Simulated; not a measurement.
# NdRh3B2, PBE: a self-consistent calculation at fixed positions

Program: an electronic-structure code (development build), plane waves with its own PAW datasets. The cell is strained, with displaced atoms. It was generated, and needn't be a real material.

## Input

Lengths are in Å, energies in eV and positions fractional. Keys for the starting density, mixing and convergence are left out.

```yaml
crystal:
  lattice:
    - [5.390125, -0.070205, 0.003157]
    - [-2.755862, 4.621993, 0.027759]
    - [0.001801, 0.019326, 3.093512]
  atoms:
    - { symbol: Nd, position: [0.944589, 0.00097, 0.996928], spin: 3.0 }
    - { symbol: Rh, position: [0.485553, 0.991351, 0.478083], spin: 1.0 }
    - { symbol: Rh, position: [0.526049, 0.539807, 0.53362], spin: 1.0 }
    - { symbol: Rh, position: [0.981993, 0.477341, 0.465625], spin: 1.0 }
    - { symbol: B, position: [0.331071, 0.718476, 0.040179] }
    - { symbol: B, position: [0.690224, 0.369369, 0.965747] }
kpoints:
  mp_grid: { grid: [4, 4, 6], shift: [0.5, 0.5, 0.5] }
magnetization:
  spin_polarized: true
scf:
  occupations: { method: fermi_dirac, width: 0.0391 }
hamiltonian:
  pseudopotentials: { kind: paw }
  xc: pbe
basis:
  ecutwfc: 420
```

## Result

- Free energy: -26853.8362 eV per cell, -4475.6394 eV per atom (its zero depends on the PAW datasets)
- Energy extrapolated to zero smearing: -26853.8267 eV per cell
- Valence electrons: 71
- k-points at the start of the run: 48
- Spin: collinear
- Total spin moment of the cell: about 3.2 μB

Electrons near each atom are the smooth valence density's integral over a sphere (radii in Å: Nd 1.40, Rh 1.40, B 1.15). The spheres may overlap, only waves up to 11 Å⁻¹ are summed, and the values aren't ionic charges. The spin moments are the program's own, from other spheres that don't overlap.

| Atom | Electrons | Spin moment, μB |
|---|---|---|
| Nd 1 | 11.83 | 3.05 |
| Rh 2 | 16.98 | 0.00 |
| Rh 3 | 16.70 | -0.04 |
| Rh 4 | 16.89 | -0.02 |
| B 5 | 3.37 | 0.00 |
| B 6 | 3.19 | 0.00 |

Long-wave Fourier components of the smooth valence density, as its integral over the cell times exp(-iG·r), in electrons:

| h k l | d, Å | Re | Im |
|---|---|---|---|
| 1 -1 0 | 4.700 | -7.20 | 4.03 |
| 1 0 0 | 4.594 | -6.25 | 6.08 |
| 0 1 0 | 4.585 | -5.30 | 2.72 |
| 0 0 1 | 3.093 | -22.7 | -1.51 |
| 2 -1 0 | 2.694 | -3.36 | 5.14 |
| 1 -2 0 | 2.689 | -2.21 | -1.58 |
| 1 1 0 | 2.629 | -2.85 | -6.55 |
| 1 -1 -1 | 2.590 | 12.8 | -4.65 |
| 0 1 1 | 2.580 | 12.7 | -2.48 |
| 1 -1 1 | 2.578 | 13.1 | 6.32 |
| 1 0 1 | 2.575 | 12.4 | -2.32 |
| 1 0 -1 | 2.557 | 13.8 | 2.64 |
| 0 1 -1 | 2.549 | 13.0 | -0.05 |
| 2 -2 0 | 2.350 | 27.8 | 4.23 |

This state isn't known to be the ground state. An open f shell has many self-consistent states, and a run often ends in a higher one.
